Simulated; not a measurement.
# AuCrS2, a composed functional: a self-consistent calculation at fixed positions

Program: an electronic-structure code (development build), plane waves with its own PAW datasets. The cell is strained, with displaced atoms. It was generated, and needn't be a real material.

## Input

Lengths are in Å, energies in eV and positions fractional. Keys for the starting density, mixing and convergence are left out.

```yaml
crystal:
  lattice:
    - [1.723037, 2.885369, 0.061548]
    - [-1.678084, 2.859415, 0.033129]
    - [-1.634682, 1.056787, 6.901543]
  atoms:
    - { symbol: Au, position: [0.845655, 0.341821, 0.504244] }
    - { symbol: Cr, position: [0.343188, 0.281707, 0.999595], spin: 3.0 }
    - { symbol: S, position: [0.878251, 0.162684, 0.818741] }
    - { symbol: S, position: [0.735878, 0.590027, 0.163956] }
kpoints:
  mp_grid: { grid: [6, 6, 3], shift: [0, 0, 0] }
magnetization:
  spin_polarized: true
scf:
  occupations: { method: fermi_dirac, width: 0.0146 }
hamiltonian:
  pseudopotentials: { kind: paw }
  xc:
    exchange: pbe
    correlation: pbe
    exx: { coeff: 0.272, omega: 0.323 }
basis:
  ecutwfc: 420
```

## Result

- Free energy: -18335.7432 eV per cell, -4583.9358 eV per atom (its zero depends on the PAW datasets)
- Energy extrapolated to zero smearing: -18335.7432 eV per cell
- Valence electrons: 45
- k-points at the start of the run: 56
- Spin: collinear
- Total spin moment of the cell: about 3.0 μB

Electrons near each atom are the smooth valence density's integral over a sphere (radii in Å: Au 1.40, Cr 1.40, S 1.32). The spheres may overlap, only waves up to 11 Å⁻¹ are summed, and the values aren't ionic charges. The spin moments are the program's own, from other spheres that don't overlap.

| Atom | Electrons | Spin moment, μB |
|---|---|---|
| Au 1 | 18.02 | 0.00 |
| Cr 2 | 14.17 | 2.42 |
| S 3 | 5.88 | -0.01 |
| S 4 | 5.83 | -0.02 |

Long-wave Fourier components of the smooth valence density, as its integral over the cell times exp(-iG·r), in electrons:

| h k l | d, Å | Re | Im |
|---|---|---|---|
| 0 0 1 | 6.896 | 0.36 | 0.76 |
| 0 0 2 | 3.448 | 19.7 | -1.05 |
| 1 0 0 | 2.929 | 2.95 | 6.03 |
| 0 1 1 | 2.880 | 7.13 | 3.06 |
| 1 1 0 | 2.831 | -0.94 | -6.57 |
| 1 0 -1 | 2.810 | -10.9 | -16.5 |
| 0 1 0 | 2.797 | -8.47 | -18.6 |
| 1 1 1 | 2.790 | -11.1 | 18.1 |
| 1 0 1 | 2.594 | -9.67 | -12.2 |
| 0 1 2 | 2.537 | -5.17 | -13.4 |
| 1 1 -1 | 2.476 | -8.46 | 11.3 |
| 1 1 2 | 2.396 | -4.19 | -0.39 |
| 0 1 -1 | 2.376 | 0.97 | -1.88 |
| 1 0 -2 | 2.365 | -0.82 | -1.05 |

This state isn't known to be the ground state.
